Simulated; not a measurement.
# CdO, r2SCAN: a self-consistent calculation at fixed positions

Program: an electronic-structure code (development build), plane waves with its own PAW datasets. The cell matches entry 1011096 of the Crystallography Open Database, at 0.976 times its volume per atom.

## Input

Lengths are in Å, energies in eV and positions fractional. Keys for the starting density, mixing and convergence are left out.

```yaml
crystal:
  lattice:
    - [0.0, 2.34361181, 2.34361181]
    - [2.34361181, 0.0, 2.34361181]
    - [2.34361181, 2.34361181, 0.0]
  atoms:
    - { symbol: Cd, position: [0.0, 0.0, 0.0] }
    - { symbol: O, position: [0.5, 0.5, 0.5] }
kpoints:
  mp_grid: { grid: [7, 7, 7], shift: [0.0, 0.0, 0.0] }
magnetization:
  spin_polarized: false
scf:
  occupations: { method: fermi_dirac, width: 0.1068 }
  lower_state_search: "off"
hamiltonian:
  pseudopotentials: { kind: paw }
  xc: r2scan
basis:
  ecutwfc: 500
```

## Result

- Free energy: -8836.6763 eV per cell, -4418.3382 eV per atom (its zero depends on the PAW datasets)
- Energy extrapolated to zero smearing: -8836.6747 eV per cell
- Valence electrons: 26
- k-points at the start of the run: 20
- Spin: not polarised

Electrons near each atom are the smooth valence density's integral over a sphere (radii in Å: Cd 1.40, O 0.95). The spheres may overlap, only waves up to 11 Å⁻¹ are summed, and the values aren't ionic charges.

| Atom | Electrons |
|---|---|
| Cd 1 | 18.71 |
| O 2 | 5.64 |

Long-wave Fourier components of the smooth valence density, as its integral over the cell times exp(-iG·r), in electrons:

| h k l | d, Å | Re | Im |
|---|---|---|---|
| 0 0 1 | 2.706 | 8.33 | 0.00 |
| 0 1 0 | 2.706 | 8.33 | 0.00 |
| 1 0 0 | 2.706 | 8.33 | 0.00 |
| 1 1 1 | 2.706 | 8.33 | 0.00 |
| 0 1 1 | 2.344 | 14.8 | 0.00 |
| 1 0 1 | 2.344 | 14.8 | 0.00 |
| 1 1 0 | 2.344 | 14.8 | 0.00 |
| 0 1 -1 | 1.657 | 9.28 | 0.00 |
| 1 0 -1 | 1.657 | 9.28 | 0.00 |
| 1 1 2 | 1.657 | 9.28 | 0.00 |
| 1 -1 0 | 1.657 | 9.28 | 0.00 |
| 1 2 1 | 1.657 | 9.28 | 0.00 |
| 2 1 1 | 1.657 | 9.28 | 0.00 |
| 0 1 2 | 1.413 | 3.71 | 0.00 |

This state isn't known to be the ground state.
